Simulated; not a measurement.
# Se8Mo4Pb3Mn3Rh6, r2SCAN +U: a self-consistent calculation at fixed positions

Program: an electronic-structure code (development build), plane waves with its own PAW datasets. The cell is a stack of two films. It was generated, and needn't be a real material.

## Input

Lengths are in Å, energies in eV and positions fractional. Keys for the starting density, mixing and convergence are left out.

```yaml
crystal:
  lattice:
    - [3.818283, 0.01251, 0.000629]
    - [0.019847, 6.149357, -0.030251]
    - [0.00309, -0.093673, 18.954763]
  atoms:
    - { symbol: Se, position: [0.395265, 0.450156, 0.266737] }
    - { symbol: Se, position: [0.891273, 0.598702, 0.426153] }
    - { symbol: Se, position: [0.860167, 0.374476, 0.127846] }
    - { symbol: Se, position: [0.375789, 0.503545, 0.016598] }
    - { symbol: Se, position: [0.395514, 0.8639, 0.154544] }
    - { symbol: Se, position: [0.856427, 0.141395, 0.532191] }
    - { symbol: Mo, position: [0.379353, 0.689085, 0.352893] }
    - { symbol: Mo, position: [0.883858, 0.321964, 0.340625] }
    - { symbol: Se, position: [0.911909, 0.932265, 0.288364] }
    - { symbol: Se, position: [0.428703, 0.107508, 0.403315] }
    - { symbol: Mo, position: [0.905633, 0.749223, 0.073957] }
    - { symbol: Mo, position: [0.38437, 0.112556, 0.059606] }
    - { symbol: Pb, position: [0.208046, 0.514349, 0.640442] }
    - { symbol: Pb, position: [0.672691, 0.011651, 0.782072] }
    - { symbol: Pb, position: [0.147134, 0.50748, 0.920547] }
    - { symbol: Mn, position: [0.197441, 0.001232, 0.640797] }
    - { symbol: Mn, position: [0.663861, 0.51864, 0.778009] }
    - { symbol: Mn, position: [0.144087, 0.003274, 0.928011] }
    - { symbol: Rh, position: [0.718014, 0.250676, 0.643919] }
    - { symbol: Rh, position: [0.204684, 0.768589, 0.78355] }
    - { symbol: Rh, position: [0.68926, 0.251907, 0.917742] }
    - { symbol: Rh, position: [0.657485, 0.753284, 0.640544] }
    - { symbol: Rh, position: [0.227885, 0.239555, 0.773839] }
    - { symbol: Rh, position: [0.684936, 0.734258, 0.917028] }
kpoints:
  mp_grid: { grid: [5, 3, 1], shift: [0.5, 0.5, 0.0] }
magnetization:
  spin_polarized: false
scf:
  occupations: { method: fermi_dirac }
  lower_state_search: "off"
hamiltonian:
  pseudopotentials: { kind: paw }
  xc: r2scan
  hubbard:
    projectors: all-electron-ortho-atomic
    sites:
      - { species: Mn, l: d, u: 3.82, j: 0.98 }
      - { species: Mo, l: d, u: 3.49, j: 0.49 }
basis:
  ecutwfc: 500
```

## Result

- Free energy: -149621.2362 eV per cell, -6234.2182 eV per atom (its zero depends on the PAW datasets)
- Energy extrapolated to zero smearing: -149620.9813 eV per cell
- Valence electrons: 373
- k-points at the start of the run: 8
- Spin: not polarised

Electrons near each atom are the smooth valence density's integral over a sphere (radii in Å: Se 1.40, Mo 1.40, Pb 1.40, Mn 1.40, Rh 1.40). The spheres may overlap, only waves up to 11 Å⁻¹ are summed, and the values aren't ionic charges.

| Atom | Electrons |
|---|---|
| Se 1 | 15.53 |
| Se 2 | 15.42 |
| Se 3 | 15.06 |
| Se 4 | 16.04 |
| Se 5 | 15.27 |
| Se 6 | 15.03 |
| Mo 7 | 12.99 |
| Mo 8 | 12.88 |
| Se 9 | 15.08 |
| Se 10 | 15.08 |
| Mo 11 | 12.65 |
| Mo 12 | 12.51 |
| Pb 13 | 12.60 |
| Pb 14 | 12.83 |
| Pb 15 | 13.32 |
| Mn 16 | 14.66 |
| Mn 17 | 14.57 |
| Mn 18 | 14.59 |
| Rh 19 | 16.74 |
| Rh 20 | 16.67 |
| Rh 21 | 16.66 |
| Rh 22 | 16.69 |
| Rh 23 | 16.75 |
| Rh 24 | 16.80 |

Eigenvalues of the Hubbard occupation matrices (for one spin):

- Mo 7 4d: 0.46 0.46 0.47 0.61 0.63
- Mo 8 4d: 0.35 0.42 0.47 0.66 0.71
- Mo 11 4d: 0.33 0.38 0.47 0.69 0.75
- Mo 12 4d: 0.37 0.40 0.45 0.67 0.71
- Mn 16 3d: 0.10 0.14 0.81 0.86 0.94
- Mn 17 3d: 0.12 0.14 0.77 0.90 0.94
- Mn 18 3d: 0.12 0.14 0.84 0.85 0.92

Long-wave Fourier components of the smooth valence density, as its integral over the cell times exp(-iG·r), in electrons:

| h k l | d, Å | Re | Im |
|---|---|---|---|
| 0 0 1 | 18.954 | 23.7 | 35.2 |
| 0 0 2 | 9.477 | -18.3 | 16.3 |
| 0 0 3 | 6.318 | 47.0 | -7.84 |
| 0 1 0 | 6.149 | -4.39 | -2.97 |
| 0 1 -1 | 5.866 | -16.6 | 2.85 |
| 0 1 1 | 5.832 | -6.83 | 21.0 |
| 0 1 -2 | 5.182 | 2.36 | 2.18 |
| 0 1 2 | 5.135 | -2.01 | -20.0 |
| 0 0 4 | 4.739 | -44.0 | -1.90 |
| 0 1 -3 | 4.428 | -19.3 | -6.28 |
| 0 1 3 | 4.385 | -8.04 | 8.94 |
| 1 0 0 | 3.818 | -8.10 | 6.56 |
| 0 0 5 | 3.791 | 1.95 | 14.3 |
| 0 1 -4 | 3.771 | -0.11 | -5.80 |

A later search on this cell and these settings reached a state 6.6 meV per atom lower, so the state above isn't the ground state.
